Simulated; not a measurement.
# Na5Cr5Se10, PBE: a self-consistent calculation at fixed positions

Program: an electronic-structure code (development build), plane waves with its own PAW datasets. The cell is a slab in vacuum. It was generated, and needn't be a real material.

## Input

Lengths are in Å, energies in eV and positions fractional. Keys for the starting density, mixing and convergence are left out.

```yaml
crystal:
  lattice:
    - [3.737685, 0.0, 0.0]
    - [1.851876, 3.108489, 0.0]
    - [0.0, 0.0, 42.508249]
  atoms:
    - { symbol: Na, position: [0.337747, 0.261866, 0.092621] }
    - { symbol: Na, position: [0.024365, 0.9192, 0.244013] }
    - { symbol: Na, position: [0.695487, 0.578843, 0.398695] }
    - { symbol: Na, position: [0.371136, 0.239394, 0.558845] }
    - { symbol: Na, position: [0.046675, 0.945646, 0.715049] }
    - { symbol: Cr, position: [0.919768, 0.988181, 0.016176] }
    - { symbol: Cr, position: [0.612722, 0.643931, 0.169263] }
    - { symbol: Cr, position: [0.364959, 0.24722, 0.325236] }
    - { symbol: Cr, position: [0.976349, 0.959029, 0.477542] }
    - { symbol: Cr, position: [0.742858, 0.588654, 0.633109] }
    - { symbol: Se, position: [0.959821, 0.990858, 0.137798] }
    - { symbol: Se, position: [0.65829, 0.604093, 0.296027] }
    - { symbol: Se, position: [0.350071, 0.227119, 0.445263] }
    - { symbol: Se, position: [0.00628, 0.958671, 0.600749] }
    - { symbol: Se, position: [0.737402, 0.56687, 0.756708] }
    - { symbol: Se, position: [0.616587, 0.648418, 0.04743] }
    - { symbol: Se, position: [0.322828, 0.296653, 0.200459] }
    - { symbol: Se, position: [0.971058, 0.941367, 0.352918] }
    - { symbol: Se, position: [0.721672, 0.594331, 0.511264] }
    - { symbol: Se, position: [0.424801, 0.212413, 0.666969] }
kpoints:
  mp_grid: { grid: [6, 6, 1], shift: [0.5, 0.5, 0.0] }
magnetization:
  spin_polarized: false
scf:
  occupations: { method: fermi_dirac }
  lower_state_search: "off"
hamiltonian:
  pseudopotentials: { kind: paw }
  xc: pbe
basis:
  ecutwfc: 420
```

## Result

- Free energy: -79016.3938 eV per cell, -3950.8197 eV per atom (its zero depends on the PAW datasets)
- Energy extrapolated to zero smearing: -79015.8774 eV per cell
- Valence electrons: 275
- k-points at the start of the run: 18
- Spin: not polarised

Electrons near each atom are the smooth valence density's integral over a sphere (radii in Å: Na 1.40, Cr 1.40, Se 1.40). The spheres may overlap, only waves up to 11 Å⁻¹ are summed, and the values aren't ionic charges.

| Atom | Electrons |
|---|---|
| Na 1 | 8.36 |
| Na 2 | 8.33 |
| Na 3 | 8.34 |
| Na 4 | 8.38 |
| Na 5 | 8.42 |
| Cr 6 | 13.02 |
| Cr 7 | 13.47 |
| Cr 8 | 13.72 |
| Cr 9 | 13.36 |
| Cr 10 | 13.36 |
| Se 11 | 15.18 |
| Se 12 | 15.23 |
| Se 13 | 15.15 |
| Se 14 | 15.21 |
| Se 15 | 14.69 |
| Se 16 | 15.16 |
| Se 17 | 15.21 |
| Se 18 | 15.33 |
| Se 19 | 15.13 |
| Se 20 | 15.09 |

Long-wave Fourier components of the smooth valence density, as the integral over the cell of the density times exp(-iG·r), in electrons:

| h k l | d, Å | Re | Im |
|---|---|---|---|
| 0 0 1 | 42.508 | -53.4 | -50.0 |
| 0 0 2 | 21.254 | -5.23 | -52.9 |
| 0 0 3 | 14.169 | 19.0 | -23.7 |
| 0 0 4 | 10.627 | 3.97 | -2.56 |
| 0 0 5 | 8.502 | -1.31 | -0.42 |
| 0 0 6 | 7.085 | 35.1 | 6.84 |
| 0 0 7 | 6.073 | -11.1 | -65.8 |
| 0 0 8 | 5.314 | 4.56 | -8.79 |
| 0 0 9 | 4.723 | 1.28 | 1.35 |
| 0 0 10 | 4.251 | -13.8 | -12.3 |
| 0 0 11 | 3.864 | -12.8 | -15.1 |
| 0 0 12 | 3.542 | 6.20 | -10.6 |
| 0 0 13 | 3.270 | -1.69 | 11.8 |
| 1 0 0 | 3.211 | 0.65 | 27.1 |

This state isn't known to be the ground state. Spin polarisation was switched off, and a magnetic state may lie much lower.
